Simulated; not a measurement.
# SrIrCdSb2, LDA: a self-consistent calculation at fixed positions

Program: an electronic-structure code (development build), plane waves with its own PAW datasets. The cell is a crystal's, with a point defect. It was generated, and needn't be a real material.

## Input

Lengths are in Å, energies in eV and positions fractional. Keys for the starting density, mixing and convergence are left out.

```yaml
crystal:
  lattice:
    - [2.385517, 4.164355, -0.010689]
    - [-2.343747, 4.140239, -0.00699]
    - [-0.006144, -0.016955, 7.899838]
  atoms:
    - { symbol: Sr, position: [0.977759, 0.039257, 0.002134] }
    - { symbol: Ir, position: [0.310699, 0.377463, 0.602738] }
    - { symbol: Cd, position: [0.651331, 0.683613, 0.366028] }
    - { symbol: Sb, position: [0.325036, 0.35237, 0.284385] }
    - { symbol: Sb, position: [0.732517, 0.583923, 0.733326] }
kpoints:
  mp_grid: { grid: [4, 5, 3], shift: [0.0, 0.5, 0.5] }
magnetization:
  spin_polarized: false
scf:
  occupations: { method: cold, width: 0.0126 }
  lower_state_search: "off"
hamiltonian:
  pseudopotentials: { kind: paw }
  xc: lda
basis:
  ecutwfc: 420
```

## Result

- Free energy: -35896.9987 eV per cell, -7179.3997 eV per atom (its zero depends on the PAW datasets)
- Energy extrapolated to zero smearing: -35896.9987 eV per cell
- Valence electrons: 77
- k-points at the start of the run: 31
- Spin: not polarised

Electrons near each atom are the smooth valence density's integral over a sphere (radii in Å: Sr 1.40, Ir 1.40, Cd 1.40, Sb 1.40). The spheres may overlap, only waves up to 11 Å⁻¹ are summed, and the values aren't ionic charges.

| Atom | Electrons |
|---|---|
| Sr 1 | 7.98 |
| Ir 2 | 15.79 |
| Cd 3 | 18.76 |
| Sb 4 | 13.29 |
| Sb 5 | 13.11 |

Long-wave Fourier components of the smooth valence density, as its integral over the cell times exp(-iG·r), in electrons:

| h k l | d, Å | Re | Im |
|---|---|---|---|
| 0 0 1 | 7.900 | -20.8 | -4.36 |
| 1 1 0 | 4.152 | -16.1 | -2.74 |
| 1 0 0 | 4.127 | -14.0 | 3.10 |
| 0 1 0 | 4.092 | -25.6 | 0.91 |
| 0 0 2 | 3.950 | -12.7 | 5.71 |
| 1 1 -1 | 3.682 | 13.5 | -4.97 |
| 1 1 1 | 3.669 | 17.7 | 1.63 |
| 1 0 -1 | 3.663 | 19.3 | -5.04 |
| 1 0 1 | 3.653 | 12.6 | 9.57 |
| 0 1 -1 | 3.634 | 16.3 | 0.51 |
| 0 1 1 | 3.632 | 20.3 | -6.14 |
| 1 1 -2 | 2.868 | -3.88 | 8.01 |
| 1 0 -2 | 2.859 | 22.7 | 1.29 |
| 1 1 2 | 2.856 | 25.6 | -0.23 |

This state isn't known to be the ground state.
